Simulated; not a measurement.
# Ni2Tl2S4, r2SCAN: a self-consistent calculation at fixed positions

Program: an electronic-structure code (development build), plane waves with its own PAW datasets. The cell is a known structure type with other elements put in, at an estimated volume. It was generated, and needn't be a real material.

## Input

Lengths are in Å, energies in eV and positions fractional. Keys for the starting density, mixing and convergence are left out.

```yaml
crystal:
  lattice:
    - [1.70988665, 2.96160813, 0.0]
    - [-3.41977331, 5.92321626, 0.0]
    - [0.0, 0.0, 6.38920616]
  atoms:
    - { symbol: Ni, position: [0.0, 0.0, 0.0] }
    - { symbol: Ni, position: [0.0, 0.5, 0.0] }
    - { symbol: Tl, position: [0.0, 0.0, 0.5] }
    - { symbol: Tl, position: [0.0, 0.5, 0.5] }
    - { symbol: S, position: [0.3333, 0.1667, 0.245] }
    - { symbol: S, position: [0.3333, 0.6667, 0.245] }
    - { symbol: S, position: [0.6667, 0.3333, 0.755] }
    - { symbol: S, position: [0.6667, 0.8333, 0.755] }
kpoints:
  mp_grid: { grid: [6, 3, 3], shift: [0.0, 0.5, 0.5] }
magnetization:
  spin_polarized: true
scf:
  occupations: { method: fermi_dirac, width: 0.0124 }
hamiltonian:
  pseudopotentials: { kind: paw }
  xc: r2scan
basis:
  ecutwfc: 500
```

## Result

- Free energy: -38229.5563 eV per cell, -4778.6945 eV per atom (its zero depends on the PAW datasets)
- Energy extrapolated to zero smearing: -38229.5556 eV per cell
- Valence electrons: 86
- k-points at the start of the run: 20
- Spin: collinear
- Total spin moment of the cell: about 2.7 μB

Electrons near each atom are the smooth valence density's integral over a sphere (radii in Å: Ni 1.38, Tl 1.40, S 1.32). The spheres may overlap, only waves up to 11 Å⁻¹ are summed, and the values aren't ionic charges. The spin moments are the program's own, from other spheres that don't overlap.

| Atom | Electrons | Spin moment, μB |
|---|---|---|
| Ni 1 | 17.29 | 1.19 |
| Ni 2 | 17.29 | 1.19 |
| Tl 3 | 11.60 | -0.02 |
| Tl 4 | 11.60 | -0.02 |
| S 5 | 5.55 | 0.08 |
| S 6 | 5.55 | 0.08 |
| S 7 | 5.55 | 0.08 |
| S 8 | 5.55 | 0.08 |

Long-wave Fourier components of the smooth valence density, as its integral over the cell times exp(-iG·r), in electrons:

| h k l | d, Å | Re | Im |
|---|---|---|---|
| 0 0 1 | 6.389 | 12.1 | 0.00 |
| 0 0 2 | 3.195 | 30.8 | 0.00 |
| 0 2 0 | 2.962 | 35.5 | 0.00 |
| 1 0 0 | 2.962 | 35.4 | 0.00 |
| 1 2 0 | 2.962 | 35.4 | 0.00 |
| 0 2 1 | 2.687 | 5.89 | 0.00 |
| 0 2 -1 | 2.687 | 20.7 | 0.00 |
| 1 0 1 | 2.687 | 5.89 | 0.00 |
| 1 0 -1 | 2.687 | 20.6 | 0.00 |
| 1 2 1 | 2.687 | 20.6 | 0.00 |
| 1 2 -1 | 2.687 | 5.89 | 0.00 |
| 0 2 2 | 2.172 | 33.6 | 0.00 |
| 0 2 -2 | 2.172 | 33.8 | 0.00 |
| 1 0 2 | 2.172 | 33.6 | 0.00 |

This state isn't known to be the ground state.
